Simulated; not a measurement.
# Ni2S2C, HSE06: a self-consistent calculation at fixed positions

Program: an electronic-structure code (development build), plane waves with its own PAW datasets. The cell is a known structure type with other elements put in, at an estimated volume. It was generated, and needn't be a real material.

## Input

Lengths are in Å, energies in eV and positions fractional. Keys for the starting density, mixing and convergence are left out.

```yaml
crystal:
  lattice:
    - [1.545129, 2.676235, 0.0]
    - [-1.545129, 2.676235, 0.0]
    - [0.0, -1.784157, 8.01195]
  atoms:
    - { symbol: Ni, position: [0.374, 0.374, 0.122], spin: 2.0 }
    - { symbol: Ni, position: [0.626, 0.626, 0.878], spin: -2.0 }
    - { symbol: S, position: [0.23, 0.23, 0.69], spin: 0.0 }
    - { symbol: S, position: [0.77, 0.77, 0.31], spin: 0.0 }
    - { symbol: C, position: [0.0, 0.0, 0.0], spin: 0.0 }
kpoints:
  mp_grid: { grid: [7, 7, 3], shift: [0, 0, 0] }
magnetization:
  spin_polarized: true
scf:
  occupations: { method: fermi_dirac, width: 0.0131 }
hamiltonian:
  pseudopotentials: { kind: paw }
  xc: hse06
basis:
  ecutwfc: 420
```

## Result

- Free energy: -13728.9102 eV per cell, -2745.7820 eV per atom (its zero depends on the PAW datasets)
- Energy extrapolated to zero smearing: -13728.9099 eV per cell
- Valence electrons: 52
- k-points at the start of the run: 44
- Spin: collinear
- Total spin moment of the cell: about 0.8 μB

Electrons near each atom are the smooth valence density's integral over a sphere (radii in Å: Ni 1.38, S 1.32, C 1.06). The spheres may overlap, only waves up to 11 Å⁻¹ are summed, and the values aren't ionic charges. The spin moments are the program's own, from other spheres that don't overlap.

| Atom | Electrons | Spin moment, μB |
|---|---|---|
| Ni 1 | 18.25 | 0.60 |
| Ni 2 | 18.25 | 0.60 |
| S 3 | 5.20 | 0.00 |
| S 4 | 5.20 | 0.00 |
| C 5 | 3.72 | -0.28 |

Long-wave Fourier components of the smooth valence density, as its integral over the cell times exp(-iG·r), in electrons:

| h k l | d, Å | Re | Im |
|---|---|---|---|
| 0 0 1 | 8.012 | 24.5 | 0.00 |
| 0 0 2 | 4.006 | -1.36 | 0.00 |
| 0 0 3 | 2.671 | -11.4 | 0.00 |
| 0 1 0 | 2.660 | -15.4 | 0.00 |
| 1 0 0 | 2.660 | -15.4 | 0.00 |
| 1 1 -1 | 2.660 | -15.4 | 0.00 |
| 1 0 -1 | 2.612 | -2.15 | 0.00 |
| 0 1 -1 | 2.612 | -2.15 | 0.00 |
| 1 1 0 | 2.612 | -2.17 | 0.00 |
| 1 0 1 | 2.445 | -19.6 | 0.00 |
| 0 1 1 | 2.445 | -19.6 | 0.00 |
| 1 1 -2 | 2.445 | -19.6 | 0.00 |
| 1 0 -2 | 2.338 | 19.4 | 0.00 |
| 1 1 1 | 2.338 | 19.4 | 0.00 |

This state isn't known to be the ground state.
